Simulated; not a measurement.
# Ho2B4C4, PBE: a self-consistent calculation at fixed positions

Program: an electronic-structure code (development build), plane waves with its own PAW datasets. The cell matches entry 1526167 of the Crystallography Open Database, at 1.042 times its volume per atom.

## Input

Lengths are in Å, energies in eV and positions fractional. Keys for the starting density, mixing and convergence are left out.

```yaml
crystal:
  lattice:
    - [5.414508, 0.0, 0.0]
    - [0.0, 5.414508, 0.0]
    - [0.0, 0.0, 3.584499]
  atoms:
    - { symbol: Ho, position: [0.0, 0.0, 0.0] }
    - { symbol: Ho, position: [0.5, 0.5, 0.0] }
    - { symbol: B, position: [0.3626, 0.8626, 0.5] }
    - { symbol: B, position: [0.1374, 0.3626, 0.5] }
    - { symbol: B, position: [0.6374, 0.1374, 0.5] }
    - { symbol: B, position: [0.8626, 0.6374, 0.5] }
    - { symbol: C, position: [0.162, 0.662, 0.5] }
    - { symbol: C, position: [0.338, 0.162, 0.5] }
    - { symbol: C, position: [0.838, 0.338, 0.5] }
    - { symbol: C, position: [0.662, 0.838, 0.5] }
kpoints:
  mp_grid: { grid: [4, 4, 5], shift: [0.5, 0.5, 0.0] }
magnetization:
  spin_polarized: false
scf:
  occupations: { method: fermi_dirac }
  lower_state_search: "off"
hamiltonian:
  pseudopotentials: { kind: paw }
  xc: pbe
basis:
  ecutwfc: 420
```

## Result

- Free energy: -24265.6770 eV per cell, -2426.5677 eV per atom (its zero depends on the PAW datasets)
- Energy extrapolated to zero smearing: -24265.0253 eV per cell
- Valence electrons: 70
- k-points at the start of the run: 9
- Spin: not polarised

Electrons near each atom are the smooth valence density's integral over a sphere (radii in Å: Ho 1.40, B 1.15, C 1.06). The spheres may overlap, only waves up to 11 Å⁻¹ are summed, and the values aren't ionic charges.

| Atom | Electrons |
|---|---|
| Ho 1 | 19.03 |
| Ho 2 | 19.03 |
| B 3 | 3.71 |
| B 4 | 3.71 |
| B 5 | 3.71 |
| B 6 | 3.71 |
| C 7 | 4.25 |
| C 8 | 4.25 |
| C 9 | 4.25 |
| C 10 | 4.25 |

Long-wave Fourier components of the smooth valence density, as its integral over the cell times exp(-iG·r), in electrons:

| h k l | d, Å | Re | Im |
|---|---|---|---|
| 1 1 0 | 3.829 | 25.0 | 0.00 |
| 1 -1 0 | 3.829 | 25.0 | 0.00 |
| 0 0 1 | 3.584 | 12.1 | 0.00 |
| 0 2 0 | 2.707 | 20.4 | 0.00 |
| 2 0 0 | 2.707 | 20.4 | 0.00 |
| 1 1 1 | 2.617 | 28.7 | 0.00 |
| 1 1 -1 | 2.617 | 28.7 | 0.00 |
| 1 -1 1 | 2.617 | 28.7 | 0.00 |
| 1 -1 -1 | 2.617 | 28.7 | 0.00 |
| 1 2 0 | 2.421 | -2.89 | 0.00 |
| 1 -2 0 | 2.421 | 2.89 | 0.00 |
| 2 1 0 | 2.421 | 2.89 | 0.00 |
| 2 -1 0 | 2.421 | -2.89 | 0.00 |
| 0 2 1 | 2.160 | 23.8 | 0.00 |

This state isn't known to be the ground state.
